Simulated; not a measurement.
# S2F2Pd2, a composed functional: a self-consistent calculation at fixed positions

Program: an electronic-structure code (development build), plane waves with its own PAW datasets. The cell is a known structure type with other elements put in, at an estimated volume. It was generated, and needn't be a real material.

## Input

Lengths are in Å, energies in eV and positions fractional. Keys for the starting density, mixing and convergence are left out.

```yaml
crystal:
  lattice:
    - [3.471278, 0.0, 0.0]
    - [0.0, 3.471278, 0.0]
    - [0.0, 0.0, 6.230298]
  atoms:
    - { symbol: S, position: [0.25, 0.25, 0.6461] }
    - { symbol: S, position: [0.75, 0.75, 0.3539] }
    - { symbol: F, position: [0.75, 0.25, 0.0] }
    - { symbol: F, position: [0.25, 0.75, 0.0] }
    - { symbol: Pd, position: [0.25, 0.25, 0.22887], spin: 1.0 }
    - { symbol: Pd, position: [0.75, 0.75, 0.77113], spin: 1.0 }
kpoints:
  mp_grid: { grid: [5, 5, 3], shift: [0, 0, 0] }
magnetization:
  spin_polarized: true
scf:
  occupations: { method: fermi_dirac }
hamiltonian:
  pseudopotentials: { kind: paw }
  xc:
    exchange: hjs_pbesol
    correlation: pbesol
    exx: { coeff: 0.334, omega: 0.192 }
basis:
  ecutwfc: 420
```

## Result

- Free energy: -17254.2280 eV per cell, -2875.7047 eV per atom (its zero depends on the PAW datasets)
- Energy extrapolated to zero smearing: -17254.1980 eV per cell
- Valence electrons: 62
- k-points at the start of the run: 12
- Spin: collinear
- Total spin moment of the cell: about 1.8 μB

Electrons near each atom are the smooth valence density's integral over a sphere (radii in Å: S 1.32, F 0.96, Pd 1.40). The spheres may overlap, only waves up to 11 Å⁻¹ are summed, and the values aren't ionic charges. The spin moments are the program's own, from other spheres that don't overlap.

| Atom | Electrons | Spin moment, μB |
|---|---|---|
| S 1 | 5.07 | 0.30 |
| S 2 | 5.07 | 0.30 |
| F 3 | 6.77 | 0.13 |
| F 4 | 6.77 | 0.13 |
| Pd 5 | 17.23 | 0.41 |
| Pd 6 | 17.23 | 0.41 |

Long-wave Fourier components of the smooth valence density, as its integral over the cell times exp(-iG·r), in electrons:

| h k l | d, Å | Re | Im |
|---|---|---|---|
| 0 0 1 | 6.230 | 11.6 | 0.00 |
| 0 0 2 | 3.115 | -13.3 | 0.00 |
| 0 1 1 | 3.032 | -19.2 | 0.00 |
| 0 1 -1 | 3.032 | 19.2 | 0.00 |
| 1 0 1 | 3.032 | -19.2 | 0.00 |
| 1 0 -1 | 3.032 | 19.2 | 0.00 |
| 1 1 0 | 2.455 | -12.7 | 0.00 |
| 1 -1 0 | 2.455 | 12.7 | 0.00 |
| 0 1 2 | 2.318 | -7.19 | 0.00 |
| 0 1 -2 | 2.318 | 7.19 | 0.00 |
| 1 0 2 | 2.318 | -7.19 | 0.00 |
| 1 0 -2 | 2.318 | 7.19 | 0.00 |
| 1 1 1 | 2.284 | 8.44 | 0.00 |
| 1 1 -1 | 2.284 | 8.44 | 0.00 |

This state isn't known to be the ground state.
